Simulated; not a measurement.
# Ag2YIn, PBE: a self-consistent calculation at fixed positions

Program: an electronic-structure code (development build), plane waves with its own PAW datasets. The cell is strained, with displaced atoms. It was generated, and needn't be a real material.

## Input

Lengths are in Å, energies in eV and positions fractional. Keys for the starting density, mixing and convergence are left out.

```yaml
crystal:
  lattice:
    - [-0.078195, 3.613293, 3.516293]
    - [3.380862, 0.108052, 3.330045]
    - [3.587853, 3.634037, -0.098939]
  atoms:
    - { symbol: Ag, position: [0.224767, 0.230371, 0.253759] }
    - { symbol: Ag, position: [0.723402, 0.723599, 0.801809] }
    - { symbol: "Y", position: [0.501787, 0.525426, 0.512401] }
    - { symbol: In, position: [0.958706, 0.022846, 0.977471] }
kpoints:
  mp_grid: { grid: [4, 5, 4], shift: [0.0, 0.0, 0.0] }
magnetization:
  spin_polarized: false
scf:
  occupations: { method: fermi_dirac }
  lower_state_search: "off"
hamiltonian:
  pseudopotentials: { kind: paw }
  xc: pbe
basis:
  ecutwfc: 420
```

## Result

- Free energy: -24628.7209 eV per cell, -6157.1802 eV per atom (its zero depends on the PAW datasets)
- Energy extrapolated to zero smearing: -24628.6891 eV per cell
- Valence electrons: 62
- k-points at the start of the run: 42
- Spin: not polarised

Electrons near each atom are the smooth valence density's integral over a sphere (radii in Å: Ag 1.40, Y 1.40, In 1.40). The spheres may overlap, only waves up to 11 Å⁻¹ are summed, and the values aren't ionic charges.

| Atom | Electrons |
|---|---|
| Ag 1 | 18.11 |
| Ag 2 | 18.14 |
| Y 3 | 8.89 |
| In 4 | 11.49 |

Long-wave Fourier components of the smooth valence density, as the integral over the cell of the density times exp(-iG·r), in electrons:

| h k l | d, Å | Re | Im |
|---|---|---|---|
| 0 0 1 | 4.190 | 6.88 | 1.11 |
| 1 0 0 | 4.160 | 2.00 | 2.52 |
| 1 1 1 | 4.032 | -1.34 | 3.63 |
| 0 1 0 | 3.871 | 1.85 | -0.32 |
| 1 0 1 | 3.567 | -13.7 | 3.14 |
| 0 1 1 | 3.513 | -13.2 | -0.66 |
| 1 1 0 | 3.463 | -12.0 | -8.49 |
| 1 0 -1 | 2.574 | 31.4 | 8.32 |
| 1 1 2 | 2.552 | 31.1 | 0.26 |
| 2 1 1 | 2.519 | 30.2 | 8.36 |
| 1 -1 0 | 2.457 | 30.8 | 3.36 |
| 0 1 -1 | 2.452 | 29.6 | 4.53 |
| 1 2 1 | 2.371 | 28.9 | 4.75 |
| 0 1 2 | 2.186 | -2.99 | 2.85 |

This state isn't known to be the ground state.
